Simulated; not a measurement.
# Na3PbBr, a composed functional: a self-consistent calculation at fixed positions

Program: an electronic-structure code (development build), plane waves with its own PAW datasets. The cell is a known structure type with other elements put in, at an estimated volume. It was generated, and needn't be a real material.

## Input

Lengths are in Å, energies in eV and positions fractional. Keys for the starting density, mixing and convergence are left out.

```yaml
crystal:
  lattice:
    - [4.858447, 0.0, 0.0]
    - [0.0, 4.858447, 0.0]
    - [0.0, 0.0, 4.858447]
  atoms:
    - { symbol: Na, position: [0.5, 0.0, 0.5] }
    - { symbol: Na, position: [0.0, 0.5, 0.5] }
    - { symbol: Na, position: [0.5, 0.5, 0.0] }
    - { symbol: Pb, position: [0.5, 0.5, 0.5] }
    - { symbol: Br, position: [0.0, 0.0, 0.0] }
kpoints:
  mp_grid: { grid: [4, 4, 4], shift: [0.0, 0.0, 0.0] }
magnetization:
  spin_polarized: false
scf:
  occupations: { method: fermi_dirac }
  lower_state_search: "off"
hamiltonian:
  pseudopotentials: { kind: paw }
  xc: { exchange: r2scan, correlation: pbe }
basis:
  ecutwfc: 500
```

## Result

- Free energy: -19174.5428 eV per cell, -3834.9086 eV per atom (its zero depends on the PAW datasets)
- Energy extrapolated to zero smearing: -19174.4829 eV per cell
- Valence electrons: 48
- k-points at the start of the run: 10
- Spin: not polarised

Electrons near each atom are the smooth valence density's integral over a sphere (radii in Å: Na 1.40, Pb 1.40, Br 1.40). The spheres may overlap, only waves up to 11 Å⁻¹ are summed, and the values aren't ionic charges.

| Atom | Electrons |
|---|---|
| Na 1 | 8.69 |
| Na 2 | 8.69 |
| Na 3 | 8.69 |
| Pb 4 | 12.52 |
| Br 5 | 6.08 |

Long-wave Fourier components of the smooth valence density, as its integral over the cell times exp(-iG·r), in electrons:

| h k l | d, Å | Re | Im |
|---|---|---|---|
| 0 0 1 | 4.858 | -13.5 | 0.00 |
| 0 1 0 | 4.858 | -13.5 | 0.00 |
| 1 0 0 | 4.858 | -13.5 | 0.00 |
| 0 1 1 | 3.435 | 5.28 | 0.00 |
| 0 1 -1 | 3.435 | 5.28 | 0.00 |
| 1 0 1 | 3.435 | 5.28 | 0.00 |
| 1 0 -1 | 3.435 | 5.28 | 0.00 |
| 1 1 0 | 3.435 | 5.28 | 0.00 |
| 1 -1 0 | 3.435 | 5.28 | 0.00 |
| 1 1 1 | 2.805 | 14.9 | 0.00 |
| 1 1 -1 | 2.805 | 14.9 | 0.00 |
| 1 -1 1 | 2.805 | 14.9 | 0.00 |
| 1 -1 -1 | 2.805 | 14.9 | 0.00 |
| 0 0 2 | 2.429 | 25.4 | 0.00 |

This state isn't known to be the ground state.
